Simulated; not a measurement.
# ClZr2Sb3, a composed functional: a self-consistent calculation at fixed positions

Program: an electronic-structure code (development build), plane waves with its own PAW datasets. The cell is a known structure type with other elements put in, then strained and with its atoms displaced. It was generated, and needn't be a real material.

## Input

Lengths are in Å, energies in eV and positions fractional. Keys for the starting density, mixing and convergence are left out.

```yaml
crystal:
  lattice:
    - [4.081465, 0.027456, 0.025047]
    - [0.027456, 4.10133, -0.026281]
    - [0.055283, -0.058006, 8.863783]
  atoms:
    - { symbol: Cl, position: [0.049872, 0.940058, 0.016674] }
    - { symbol: Zr, position: [0.019806, 0.527165, 0.717437] }
    - { symbol: Zr, position: [0.511237, 0.955241, 0.274907] }
    - { symbol: Sb, position: [0.486092, 0.49371, 0.016371] }
    - { symbol: Sb, position: [0.979688, 0.50842, 0.38433] }
    - { symbol: Sb, position: [0.533911, 0.033415, 0.642203] }
kpoints:
  mp_grid: { grid: [5, 5, 2], shift: [0.0, 0.5, 0.5] }
magnetization:
  spin_polarized: false
scf:
  occupations: { method: fermi_dirac }
  lower_state_search: "off"
hamiltonian:
  pseudopotentials: { kind: paw }
  xc: { exchange: pbe, correlation: none }
basis:
  ecutwfc: 420
```

## Result

- Free energy: -28546.7331 eV per cell, -4757.7889 eV per atom (its zero depends on the PAW datasets)
- Energy extrapolated to zero smearing: -28546.6766 eV per cell
- Valence electrons: 76
- k-points at the start of the run: 25
- Spin: not polarised

Electrons near each atom are the smooth valence density's integral over a sphere (radii in Å: Cl 1.28, Zr 1.40, Sb 1.40). The spheres may overlap, only waves up to 11 Å⁻¹ are summed, and the values aren't ionic charges.

| Atom | Electrons |
|---|---|
| Cl 1 | 6.26 |
| Zr 2 | 9.91 |
| Zr 3 | 9.92 |
| Sb 4 | 13.15 |
| Sb 5 | 13.26 |
| Sb 6 | 13.26 |

Long-wave Fourier components of the smooth valence density, as its integral over the cell times exp(-iG·r), in electrons:

| h k l | d, Å | Re | Im |
|---|---|---|---|
| 0 0 1 | 8.863 | -2.88 | -0.60 |
| 0 0 2 | 4.431 | -0.55 | -3.96 |
| 0 1 0 | 4.101 | -7.01 | 3.13 |
| 1 0 0 | 4.081 | -6.36 | 0.92 |
| 0 1 -1 | 3.740 | -7.48 | -0.05 |
| 1 0 1 | 3.725 | -7.52 | -4.49 |
| 0 1 1 | 3.703 | -1.44 | 3.20 |
| 1 0 -1 | 3.689 | -8.13 | -4.47 |
| 0 1 -2 | 3.030 | -6.27 | 11.1 |
| 1 0 2 | 3.021 | -2.29 | 12.5 |
| 0 1 2 | 2.990 | -10.6 | -13.2 |
| 1 0 -2 | 2.983 | -2.13 | -16.0 |
| 0 0 3 | 2.954 | 30.5 | -6.54 |
| 1 1 0 | 2.912 | -15.6 | 4.64 |

This state isn't known to be the ground state.
